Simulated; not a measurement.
# IYbZn2O4, PBE +U: a self-consistent calculation at fixed positions

Program: an electronic-structure code (development build), plane waves with its own PAW datasets. The cell is a known structure type with other elements put in, then strained and with its atoms displaced. It was generated, and needn't be a real material.

## Input

Lengths are in Å, energies in eV and positions fractional. Keys for the starting density, mixing and convergence are left out.

```yaml
crystal:
  lattice:
    - [3.501087, -0.068257, 0.096333]
    - [-0.068257, 3.683765, -0.018213]
    - [0.237365, -0.044877, 8.953967]
  atoms:
    - { symbol: I, position: [0.008229, 0.995608, 0.498533] }
    - { symbol: Yb, position: [0.007976, 0.996142, 0.000173], spin: 1.0 }
    - { symbol: Zn, position: [0.505713, 0.498729, 0.744079] }
    - { symbol: Zn, position: [0.504962, 0.500023, 0.258066] }
    - { symbol: O, position: [0.489158, 0.0034, 0.862691] }
    - { symbol: O, position: [0.003205, 0.506141, 0.861969] }
    - { symbol: O, position: [0.492584, 0.991171, 0.136485] }
    - { symbol: O, position: [0.994, 0.495663, 0.137178] }
kpoints:
  mp_grid: { grid: [5, 5, 2], shift: [0.5, 0.0, 0.0] }
magnetization:
  spin_polarized: true
scf:
  occupations: { method: fermi_dirac }
hamiltonian:
  pseudopotentials: { kind: paw }
  xc: pbe
  hubbard:
    projectors: all-electron-ortho-atomic
    sites: [{ species: Yb, l: f, u: 5.37, j: 0.77 }]
    double_counting: amf
basis:
  ecutwfc: 420
```

## Result

- Free energy: -30215.6723 eV per cell, -3776.9590 eV per atom (its zero depends on the PAW datasets)
- Energy extrapolated to zero smearing: -30215.5866 eV per cell
- Valence electrons: 89
- k-points at the start of the run: 26
- Spin: collinear
- Total spin moment of the cell: about 1.1 μB

Electrons near each atom are the smooth valence density's integral over a sphere (radii in Å: I 1.40, Yb 1.40, Zn 1.40, O 0.95). The spheres may overlap, only waves up to 11 Å⁻¹ are summed, and the values aren't ionic charges. The spin moments are the program's own, from other spheres that don't overlap.

| Atom | Electrons | Spin moment, μB |
|---|---|---|
| I 1 | 15.05 | 0.00 |
| Yb 2 | 22.52 | 1.06 |
| Zn 3 | 11.28 | 0.00 |
| Zn 4 | 11.26 | 0.00 |
| O 5 | 5.68 | 0.00 |
| O 6 | 5.67 | 0.00 |
| O 7 | 5.67 | -0.01 |
| O 8 | 5.66 | -0.01 |

Eigenvalues of the Hubbard occupation matrices (spin up; spin down):

- Yb 2 4f: 0.96 0.99 1.00 1.00 1.00 1.00 1.00; 0.03 0.87 0.99 1.00 1.00 1.00 1.00

Long-wave Fourier components of the smooth valence density, as its integral over the cell times exp(-iG·r), in electrons:

| h k l | d, Å | Re | Im |
|---|---|---|---|
| 0 0 1 | 8.944 | 21.0 | -0.12 |
| 0 0 2 | 4.472 | 9.65 | 0.45 |
| 0 1 0 | 3.682 | 11.6 | 0.92 |
| 1 0 0 | 3.495 | 11.2 | -1.34 |
| 0 1 -1 | 3.415 | 6.97 | 0.38 |
| 0 1 1 | 3.394 | 7.19 | 0.14 |
| 1 0 1 | 3.317 | 7.22 | -0.73 |
| 1 0 -1 | 3.198 | 6.69 | -0.49 |
| 0 0 3 | 2.981 | -6.97 | -0.50 |
| 0 1 -2 | 2.854 | 41.7 | 0.75 |
| 0 1 2 | 2.831 | 41.5 | 0.61 |
| 1 0 2 | 2.829 | 41.7 | -1.83 |
| 1 0 -2 | 2.685 | 39.5 | -1.62 |
| 1 -1 0 | 2.584 | 22.7 | -2.80 |

This state isn't known to be the ground state.
